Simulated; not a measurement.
# Y, a composed functional: a self-consistent calculation at fixed positions

Program: an electronic-structure code (development build), plane waves with its own PAW datasets. The system is an isolated atom, molecule or cluster in a periodic box.

## Input

Lengths are in Å, energies in eV and positions fractional. Keys for the starting density, mixing and convergence are left out.

```yaml
crystal:
  lattice:
    - [9.829229, 0.0, 0.0]
    - [0.0, 9.829229, 0.0]
    - [0.0, 0.0, 9.829229]
  atoms:
    - { symbol: "Y", position: [0.5, 0.5, 0.5], spin: 1.0 }
kpoints:
  mp_grid: { grid: [1, 1, 1], shift: [0.0, 0.0, 0.0] }
magnetization:
  spin_polarized: true
scf:
  occupations: { method: gaussian, width: 0.0211 }
hamiltonian:
  pseudopotentials: { kind: paw }
  xc: { exchange: rpw86, correlation: none }
basis:
  ecutwfc: 420
```

## Result

- Free energy: -3831.6948 eV per cell, -3831.6948 eV per atom (its zero depends on the PAW datasets)
- Energy extrapolated to zero smearing: -3831.6948 eV per cell
- Valence electrons: 11
- k-points at the start of the run: 1 (the crystal's symmetry wasn't imposed)
- Spin: collinear
- Total spin moment of the cell: about 1.0 μB

Electrons near each atom are the smooth valence density's integral over a sphere (radii in Å: Y 1.40). The spheres may overlap, only waves up to 11 Å⁻¹ are summed, and the values aren't ionic charges. The spin moments are the program's own, from other spheres that don't overlap.

| Atom | Electrons | Spin moment, μB |
|---|---|---|
| Y 1 | 8.67 | 0.99 |

Long-wave Fourier components of the smooth valence density, as its integral over the cell times exp(-iG·r), in electrons:

| h k l | d, Å | Re | Im |
|---|---|---|---|
| 0 0 1 | 9.829 | -9.91 | 0.00 |
| 0 1 0 | 9.829 | -9.89 | 0.00 |
| 1 0 0 | 9.829 | -9.89 | 0.00 |
| 0 1 1 | 6.950 | 9.03 | 0.00 |
| 0 1 -1 | 6.950 | 9.03 | 0.00 |
| 1 0 1 | 6.950 | 9.03 | 0.00 |
| 1 0 -1 | 6.950 | 9.03 | 0.00 |
| 1 1 0 | 6.950 | 8.98 | 0.00 |
| 1 -1 0 | 6.950 | 8.98 | 0.00 |
| 1 1 1 | 5.675 | -8.29 | 0.00 |
| 1 1 -1 | 5.675 | -8.29 | 0.00 |
| 1 -1 1 | 5.675 | -8.29 | 0.00 |
| 1 -1 -1 | 5.675 | -8.29 | 0.00 |
| 0 0 2 | 4.915 | 7.82 | 0.00 |

This state isn't known to be the ground state.
